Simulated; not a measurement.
# GaNi2Hf, r2SCAN +U: a self-consistent calculation at fixed positions

Program: an electronic-structure code (development build), plane waves with its own PAW datasets. The cell matches entry 1523077 of the Crystallography Open Database, at 1.000 times its volume per atom.

## Input

Lengths are in Å, energies in eV and positions fractional. Keys for the starting density, mixing and convergence are left out.

```yaml
crystal:
  lattice:
    - [0.0, 3.022099, 3.022099]
    - [3.022099, 0.0, 3.022099]
    - [3.022099, 3.022099, 0.0]
  atoms:
    - { symbol: Ga, position: [0.0, 0.0, 0.0] }
    - { symbol: Ni, position: [0.25, 0.25, 0.25] }
    - { symbol: Ni, position: [0.75, 0.75, 0.75] }
    - { symbol: Hf, position: [0.5, 0.5, 0.5] }
kpoints:
  mp_grid: { grid: [5, 5, 5], shift: [0.0, 0.0, 0.0] }
magnetization:
  spin_polarized: false
scf:
  occupations: { method: fermi_dirac }
  lower_state_search: "off"
hamiltonian:
  pseudopotentials: { kind: paw }
  xc: r2scan
  hubbard:
    projectors: all-electron-ortho-atomic
    sites: [{ species: Hf, l: d, u_eff: 1.06 }]
basis:
  ecutwfc: 500
```

## Result

- Free energy: -31215.0118 eV per cell, -7803.7529 eV per atom (its zero depends on the PAW datasets)
- Energy extrapolated to zero smearing: -31214.9645 eV per cell
- Valence electrons: 75
- k-points at the start of the run: 10
- Spin: not polarised

Electrons near each atom are the smooth valence density's integral over a sphere (radii in Å: Ga 1.40, Ni 1.38, Hf 1.40). The spheres may overlap, only waves up to 11 Å⁻¹ are summed, and the values aren't ionic charges.

| Atom | Electrons |
|---|---|
| Ga 1 | 12.40 |
| Ni 2 | 17.95 |
| Ni 3 | 17.95 |
| Hf 4 | 24.20 |

Eigenvalues of the Hubbard occupation matrices (for one spin):

- Hf 4 5d: 0.25 0.25 0.37 0.37 0.37

Long-wave Fourier components of the smooth valence density, as its integral over the cell times exp(-iG·r), in electrons:

| h k l | d, Å | Re | Im |
|---|---|---|---|
| 0 0 1 | 3.490 | -9.18 | 0.00 |
| 0 1 0 | 3.490 | -9.18 | 0.00 |
| 1 0 0 | 3.490 | -9.18 | 0.00 |
| 1 1 1 | 3.490 | -9.18 | 0.00 |
| 0 1 1 | 3.022 | -0.84 | 0.00 |
| 1 0 1 | 3.022 | -0.84 | 0.00 |
| 1 1 0 | 3.022 | -0.84 | 0.00 |
| 0 1 -1 | 2.137 | 42.4 | 0.00 |
| 1 0 -1 | 2.137 | 42.4 | 0.00 |
| 1 1 2 | 2.137 | 42.4 | 0.00 |
| 1 2 1 | 2.137 | 42.4 | 0.00 |
| 1 -1 0 | 2.137 | 42.4 | 0.00 |
| 2 1 1 | 2.137 | 42.4 | 0.00 |
| 0 1 2 | 1.822 | -4.38 | 0.00 |

This state isn't known to be the ground state.
